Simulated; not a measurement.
# H8Sb8, r2SCAN: a self-consistent calculation at fixed positions

Program: an electronic-structure code (development build), plane waves with its own PAW datasets. The cell is a known structure type with other elements put in, at an estimated volume. It was generated, and needn't be a real material.

## Input

Lengths are in Å, energies in eV and positions fractional. Keys for the starting density, mixing and convergence are left out.

```yaml
crystal:
  lattice:
    - [-3.548949, 5.180496, 3.837365]
    - [4.161722, -5.180496, 3.837365]
    - [3.548949, 5.180496, -3.837365]
  atoms:
    - { symbol: H, position: [0.2321, 0.4986, 0.9265] }
    - { symbol: H, position: [0.4279, 0.0014, 0.2335] }
    - { symbol: H, position: [0.7679, 0.5014, 0.0735] }
    - { symbol: H, position: [0.5721, 0.9986, 0.7665] }
    - { symbol: H, position: [0.4376, 0.5198, 0.2794] }
    - { symbol: H, position: [0.7596, 0.9802, 0.4178] }
    - { symbol: H, position: [0.5624, 0.4802, 0.7206] }
    - { symbol: H, position: [0.2404, 0.0198, 0.5822] }
    - { symbol: Sb, position: [0.2282, 0.4942, 0.7334] }
    - { symbol: Sb, position: [0.2392, 0.0058, 0.234] }
    - { symbol: Sb, position: [0.7718, 0.5058, 0.2666] }
    - { symbol: Sb, position: [0.7608, 0.9942, 0.766] }
    - { symbol: Sb, position: [0.2494, 0.5256, 0.2796] }
    - { symbol: Sb, position: [0.754, 0.9744, 0.2238] }
    - { symbol: Sb, position: [0.7506, 0.4744, 0.7204] }
    - { symbol: Sb, position: [0.246, 0.0256, 0.7762] }
kpoints:
  mp_grid: { grid: [3, 3, 3], shift: [0.5, 0.5, 0.5] }
magnetization:
  spin_polarized: false
scf:
  occupations: { method: cold, width: 0.0805 }
  lower_state_search: "off"
hamiltonian:
  pseudopotentials: { kind: paw }
  xc: r2scan
basis:
  ecutwfc: 500
```

## Result

- Free energy: -52098.5029 eV per cell, -3256.1564 eV per atom (its zero depends on the PAW datasets)
- Energy extrapolated to zero smearing: -52098.4975 eV per cell
- Valence electrons: 128
- k-points at the start of the run: 10
- Spin: not polarised

Electrons near each atom are the smooth valence density's integral over a sphere (radii in Å: H 0.66, Sb 1.40). The spheres may overlap, only waves up to 11 Å⁻¹ are summed, and the values aren't ionic charges.

| Atom | Electrons |
|---|---|
| H 1 | 0.87 |
| H 2 | 0.87 |
| H 3 | 0.87 |
| H 4 | 0.87 |
| H 5 | 0.87 |
| H 6 | 0.87 |
| H 7 | 0.87 |
| H 8 | 0.87 |
| Sb 9 | 13.25 |
| Sb 10 | 13.25 |
| Sb 11 | 13.25 |
| Sb 12 | 13.25 |
| Sb 13 | 13.25 |
| Sb 14 | 13.25 |
| Sb 15 | 13.25 |
| Sb 16 | 13.25 |

Long-wave Fourier components of the smooth valence density, as its integral over the cell times exp(-iG·r), in electrons:

| h k l | d, Å | Re | Im |
|---|---|---|---|
| 0 0 1 | 6.173 | -0.75 | 0.00 |
| 1 -1 0 | 6.173 | 0.75 | 0.00 |
| 0 1 -1 | 6.167 | 3.11 | 0.00 |
| 1 0 0 | 6.167 | 3.11 | 0.00 |
| 1 -1 1 | 5.181 | 0.31 | 0.00 |
| 1 -1 -1 | 3.843 | 1.67 | 0.00 |
| 1 1 -1 | 3.837 | -0.42 | 0.00 |
| 1 0 1 | 3.822 | 0.18 | 0.00 |
| 1 -2 1 | 3.822 | -0.18 | 0.00 |
| 0 1 -2 | 3.679 | 0.09 | 0.00 |
| 2 -1 0 | 3.679 | -0.09 | 0.00 |
| 0 1 1 | 3.360 | 14.8 | 0.00 |
| 1 -2 0 | 3.360 | 14.8 | 0.00 |
| 0 2 -1 | 3.357 | 2.49 | 0.00 |

This state isn't known to be the ground state.
